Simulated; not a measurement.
# Te6Cr2Ge2, PBE: a self-consistent calculation at fixed positions

Program: an electronic-structure code (development build), plane waves with its own PAW datasets. The cell is strained, with displaced atoms. It was generated, and needn't be a real material.

## Input

Lengths are in Å, energies in eV and positions fractional. Keys for the starting density, mixing and convergence are left out.

```yaml
crystal:
  lattice:
    - [7.129035, -0.088431, 0.059504]
    - [-3.641101, 6.024094, -0.011726]
    - [-3.530493, 2.05834, 6.667643]
  atoms:
    - { symbol: Te, position: [0.931045, 0.730783, 0.74973] }
    - { symbol: Te, position: [0.269974, 0.447188, 0.748156] }
    - { symbol: Te, position: [0.571344, 0.088489, 0.773103] }
    - { symbol: Te, position: [0.095516, 0.250378, 0.286617] }
    - { symbol: Te, position: [0.697466, 0.569631, 0.221041] }
    - { symbol: Te, position: [0.411107, 0.876105, 0.251152] }
    - { symbol: Cr, position: [0.329725, 0.635416, 0.009991] }
    - { symbol: Cr, position: [0.664239, 0.332374, 0.021919] }
    - { symbol: Ge, position: [0.066743, 0.937332, 0.200563] }
    - { symbol: Ge, position: [0.944153, 0.065122, 0.838432] }
kpoints:
  mp_grid: { grid: [3, 3, 3], shift: [0.0, 0.5, 0.0] }
magnetization:
  spin_polarized: false
scf:
  occupations: { method: fermi_dirac }
  lower_state_search: "off"
hamiltonian:
  pseudopotentials: { kind: paw }
  xc: pbe
basis:
  ecutwfc: 420
```

## Result

- Free energy: -57223.2238 eV per cell, -5722.3224 eV per atom (its zero depends on the PAW datasets)
- Energy extrapolated to zero smearing: -57222.9700 eV per cell
- Valence electrons: 152
- k-points at the start of the run: 14
- Spin: not polarised

Electrons near each atom are the smooth valence density's integral over a sphere (radii in Å: Te 1.40, Cr 1.40, Ge 1.40). The spheres may overlap, only waves up to 11 Å⁻¹ are summed, and the values aren't ionic charges.

| Atom | Electrons |
|---|---|
| Te 1 | 14.03 |
| Te 2 | 14.14 |
| Te 3 | 14.11 |
| Te 4 | 14.11 |
| Te 5 | 14.22 |
| Te 6 | 14.11 |
| Cr 7 | 13.20 |
| Cr 8 | 13.01 |
| Ge 9 | 13.20 |
| Ge 10 | 13.10 |

Long-wave Fourier components of the smooth valence density, as the integral over the cell of the density times exp(-iG·r), in electrons:

| h k l | d, Å | Re | Im |
|---|---|---|---|
| 0 0 1 | 6.691 | 37.0 | -3.37 |
| 1 -1 -1 | 5.896 | 5.19 | 4.04 |
| 1 0 0 | 5.826 | 4.30 | -4.92 |
| 0 1 0 | 5.720 | 2.93 | 1.97 |
| 1 -1 0 | 5.297 | 7.51 | 2.52 |
| 0 1 1 | 5.151 | 2.60 | 0.05 |
| 1 0 -1 | 5.143 | 0.19 | 1.62 |
| 1 0 1 | 3.898 | -13.1 | 7.76 |
| 1 -1 -2 | 3.876 | 1.17 | 1.57 |
| 0 1 -1 | 3.831 | -11.2 | 0.81 |
| 2 -1 -1 | 3.563 | 7.35 | 0.82 |
| 1 -2 -1 | 3.517 | 5.42 | 1.08 |
| 1 1 0 | 3.442 | 18.0 | 0.31 |
| 1 -1 1 | 3.386 | -12.5 | -5.88 |

This state isn't known to be the ground state. Spin polarisation was switched off, and a magnetic state may lie much lower.
